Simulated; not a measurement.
# Cu4BaAs2, PBE: a self-consistent calculation at fixed positions

Program: an electronic-structure code (development build), plane waves with its own PAW datasets. The cell matches entry 1521018 of the Crystallography Open Database, at 0.966 times its volume per atom.

## Input

Lengths are in Å, energies in eV and positions fractional. Keys for the starting density, mixing and convergence are left out.

```yaml
crystal:
  lattice:
    - [2.09268647, 1.20821258, 8.0646324]
    - [-2.09268647, 1.20821258, 8.0646324]
    - [0.0, -2.41642516, 8.0646324]
  atoms:
    - { symbol: Cu, position: [0.1438, 0.1438, 0.1438], spin: 1.0 }
    - { symbol: Cu, position: [0.8562, 0.8562, 0.8562], spin: 1.0 }
    - { symbol: Cu, position: [0.4423, 0.4423, 0.4423], spin: 1.0 }
    - { symbol: Cu, position: [0.5577, 0.5577, 0.5577], spin: 1.0 }
    - { symbol: Ba, position: [0.0, 0.0, 0.0] }
    - { symbol: As, position: [0.2436, 0.2436, 0.2436] }
    - { symbol: As, position: [0.7564, 0.7564, 0.7564] }
kpoints:
  mp_grid: { grid: [5, 5, 5], shift: [0.0, 0.0, 0.0] }
magnetization:
  spin_polarized: true
scf:
  occupations: { method: fermi_dirac }
hamiltonian:
  pseudopotentials: { kind: paw }
  xc: pbe
basis:
  ecutwfc: 420
```

## Result

- Free energy: -42164.7996 eV per cell, -6023.5428 eV per atom (its zero depends on the PAW datasets)
- Energy extrapolated to zero smearing: -42164.7645 eV per cell
- Valence electrons: 116
- k-points at the start of the run: 19
- Spin: collinear, with every site's spin moment under 0.01 μB

Electrons near each atom are the smooth valence density's integral over a sphere (radii in Å: Cu 1.40, Ba 1.40, As 1.40). The spheres may overlap, only waves up to 11 Å⁻¹ are summed, and the values aren't ionic charges.

| Atom | Electrons |
|---|---|
| Cu 1 | 18.76 |
| Cu 2 | 18.76 |
| Cu 3 | 18.77 |
| Cu 4 | 18.77 |
| Ba 5 | 7.42 |
| As 6 | 14.30 |
| As 7 | 14.30 |

Long-wave Fourier components of the smooth valence density, as its integral over the cell times exp(-iG·r), in electrons:

| h k l | d, Å | Re | Im |
|---|---|---|---|
| 1 1 1 | 8.065 | -45.0 | 0.00 |
| 2 2 2 | 4.032 | -15.1 | 0.00 |
| 0 1 0 | 3.585 | -4.44 | 0.00 |
| 1 0 0 | 3.585 | -4.44 | 0.00 |
| 0 0 1 | 3.585 | -4.44 | 0.00 |
| 0 1 1 | 3.472 | -1.68 | 0.00 |
| 1 0 1 | 3.472 | -1.68 | 0.00 |
| 1 1 0 | 3.472 | -1.68 | 0.00 |
| 1 2 1 | 3.109 | 1.21 | 0.00 |
| 2 1 1 | 3.109 | 1.21 | 0.00 |
| 1 1 2 | 3.109 | 1.21 | 0.00 |
| 1 2 2 | 2.901 | 8.39 | 0.00 |
| 2 1 2 | 2.901 | 8.39 | 0.00 |
| 2 2 1 | 2.901 | 8.39 | 0.00 |

This state isn't known to be the ground state.
